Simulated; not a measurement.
# Nb6Ge2, r2SCAN: a self-consistent calculation at fixed positions

Program: an electronic-structure code (development build), plane waves with its own PAW datasets. The cell is a known structure type with other elements put in, at an estimated volume. It was generated, and needn't be a real material.

## Input

Lengths are in Å, energies in eV and positions fractional. Keys for the starting density, mixing and convergence are left out.

```yaml
crystal:
  lattice:
    - [4.932498, 0.0, 0.0]
    - [0.0, 4.932498, 0.0]
    - [0.0, 0.0, 4.932498]
  atoms:
    - { symbol: Nb, position: [0.25, 0.0, 0.5] }
    - { symbol: Nb, position: [0.5, 0.75, 0.0] }
    - { symbol: Nb, position: [0.75, 0.0, 0.5] }
    - { symbol: Nb, position: [0.5, 0.25, 0.0] }
    - { symbol: Nb, position: [0.0, 0.5, 0.75] }
    - { symbol: Nb, position: [0.0, 0.5, 0.25] }
    - { symbol: Ge, position: [0.0, 0.0, 0.0] }
    - { symbol: Ge, position: [0.5, 0.5, 0.5] }
kpoints:
  mp_grid: { grid: [4, 4, 4], shift: [0.0, 0.0, 0.0] }
magnetization:
  spin_polarized: false
scf:
  occupations: { method: fermi_dirac, width: 0.1089 }
  lower_state_search: "off"
hamiltonian:
  pseudopotentials: { kind: paw }
  xc: r2scan
basis:
  ecutwfc: 500
```

## Result

- Free energy: -35989.1905 eV per cell, -4498.6488 eV per atom (its zero depends on the PAW datasets)
- Energy extrapolated to zero smearing: -35989.0494 eV per cell
- Valence electrons: 106
- k-points at the start of the run: 10
- Spin: not polarised

Electrons near each atom are the smooth valence density's integral over a sphere (radii in Å: Nb 1.40, Ge 1.40). The spheres may overlap, only waves up to 11 Å⁻¹ are summed, and the values aren't ionic charges.

| Atom | Electrons |
|---|---|
| Nb 1 | 11.85 |
| Nb 2 | 11.85 |
| Nb 3 | 11.85 |
| Nb 4 | 11.85 |
| Nb 5 | 11.85 |
| Nb 6 | 11.85 |
| Ge 7 | 13.65 |
| Ge 8 | 13.65 |

Long-wave Fourier components of the smooth valence density, as its integral over the cell times exp(-iG·r), in electrons:

| h k l | d, Å | Re | Im |
|---|---|---|---|
| 0 1 1 | 3.488 | 5.06 | 0.00 |
| 0 1 -1 | 3.488 | 5.06 | 0.00 |
| 1 0 1 | 3.488 | 5.06 | 0.00 |
| 1 0 -1 | 3.488 | 5.06 | 0.00 |
| 1 1 0 | 3.488 | 5.06 | 0.00 |
| 1 -1 0 | 3.488 | 5.06 | 0.00 |
| 0 0 2 | 2.466 | 27.7 | 0.00 |
| 0 2 0 | 2.466 | 27.7 | 0.00 |
| 2 0 0 | 2.466 | 27.7 | 0.00 |
| 0 1 2 | 2.206 | 17.6 | 0.00 |
| 0 1 -2 | 2.206 | 17.6 | 0.00 |
| 0 2 1 | 2.206 | -17.6 | 0.00 |
| 0 2 -1 | 2.206 | -17.6 | 0.00 |
| 1 0 2 | 2.206 | -17.6 | 0.00 |

This state isn't known to be the ground state.
